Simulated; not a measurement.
# Yb2C2N6H6, PBE: a self-consistent calculation at fixed positions

Program: an electronic-structure code (development build), plane waves with its own PAW datasets. The cell is disordered. It was generated, and needn't be a real material.

## Input

Lengths are in Å, energies in eV and positions fractional. Keys for the starting density, mixing and convergence are left out.

```yaml
crystal:
  lattice:
    - [6.194381, 0.222825, 0.497418]
    - [1.047428, 5.306191, -0.138585]
    - [-0.525175, -0.189565, 5.138206]
  atoms:
    - { symbol: Yb, position: [0.764761, 0.804971, 0.240626] }
    - { symbol: Yb, position: [0.165121, 0.498129, 0.726225] }
    - { symbol: C, position: [0.604487, 0.273866, 0.561774] }
    - { symbol: C, position: [0.188873, 0.877298, 0.13023] }
    - { symbol: "N", position: [0.416958, 0.452818, 0.186361] }
    - { symbol: "N", position: [0.121321, 0.015287, 0.784298] }
    - { symbol: "N", position: [0.676484, 0.234462, 0.939017] }
    - { symbol: "N", position: [0.028845, 0.206892, 0.309856] }
    - { symbol: "N", position: [0.358355, 0.815256, 0.456555] }
    - { symbol: "N", position: [0.376716, 0.115609, 0.051574] }
    - { symbol: H, position: [0.458171, 0.833813, 0.758235] }
    - { symbol: H, position: [0.894387, 0.369551, 0.014278] }
    - { symbol: H, position: [0.923028, 0.191008, 0.602754] }
    - { symbol: H, position: [0.938263, 0.10872, 0.022087] }
    - { symbol: H, position: [0.840972, 0.00325, 0.708139] }
    - { symbol: H, position: [0.086787, 0.940237, 0.4678] }
kpoints:
  mp_grid: { grid: [3, 4, 4], shift: [0.0, 0.5, 0.5] }
magnetization:
  spin_polarized: false
scf:
  occupations: { method: fermi_dirac }
  lower_state_search: "off"
hamiltonian:
  pseudopotentials: { kind: paw }
  xc: pbe
basis:
  ecutwfc: 420
```

## Result

- Free energy: -30461.7706 eV per cell, -1903.8607 eV per atom (its zero depends on the PAW datasets)
- Energy extrapolated to zero smearing: -30461.5911 eV per cell
- Valence electrons: 92
- k-points at the start of the run: 24
- Spin: not polarised

Electrons near each atom are the smooth valence density's integral over a sphere (radii in Å: Yb 1.40, C 1.06, N 1.02, H 0.66). The spheres may overlap, only waves up to 11 Å⁻¹ are summed, and the values aren't ionic charges.

| Atom | Electrons |
|---|---|
| Yb 1 | 21.86 |
| Yb 2 | 21.87 |
| C 3 | 3.08 |
| C 4 | 3.25 |
| N 5 | 4.25 |
| N 6 | 4.50 |
| N 7 | 4.37 |
| N 8 | 4.46 |
| N 9 | 4.40 |
| N 10 | 4.32 |
| H 11 | 0.46 |
| H 12 | 0.54 |
| H 13 | 0.51 |
| H 14 | 0.53 |
| H 15 | 0.52 |
| H 16 | 0.52 |

Long-wave Fourier components of the smooth valence density, as its integral over the cell times exp(-iG·r), in electrons:

| h k l | d, Å | Re | Im |
|---|---|---|---|
| 1 0 0 | 6.057 | 9.57 | -5.79 |
| 0 1 0 | 5.254 | -2.60 | 7.99 |
| 0 0 1 | 5.151 | 2.25 | -4.34 |
| 1 1 0 | 4.502 | -13.5 | 18.3 |
| 1 0 -1 | 3.934 | -31.0 | -5.72 |
| 1 0 1 | 3.915 | 26.2 | 12.3 |
| 0 1 -1 | 3.831 | -12.8 | 15.8 |
| 1 -1 0 | 3.590 | 6.75 | 15.3 |
| 0 1 1 | 3.543 | 20.7 | -23.5 |
| 1 1 -1 | 3.514 | 7.38 | -6.03 |
| 1 1 1 | 3.277 | -9.29 | 9.43 |
| 2 0 0 | 3.029 | -21.4 | -11.1 |
| 1 -1 1 | 3.017 | -3.80 | -33.2 |
| 2 1 0 | 2.924 | -5.81 | -6.58 |

This state isn't known to be the ground state.
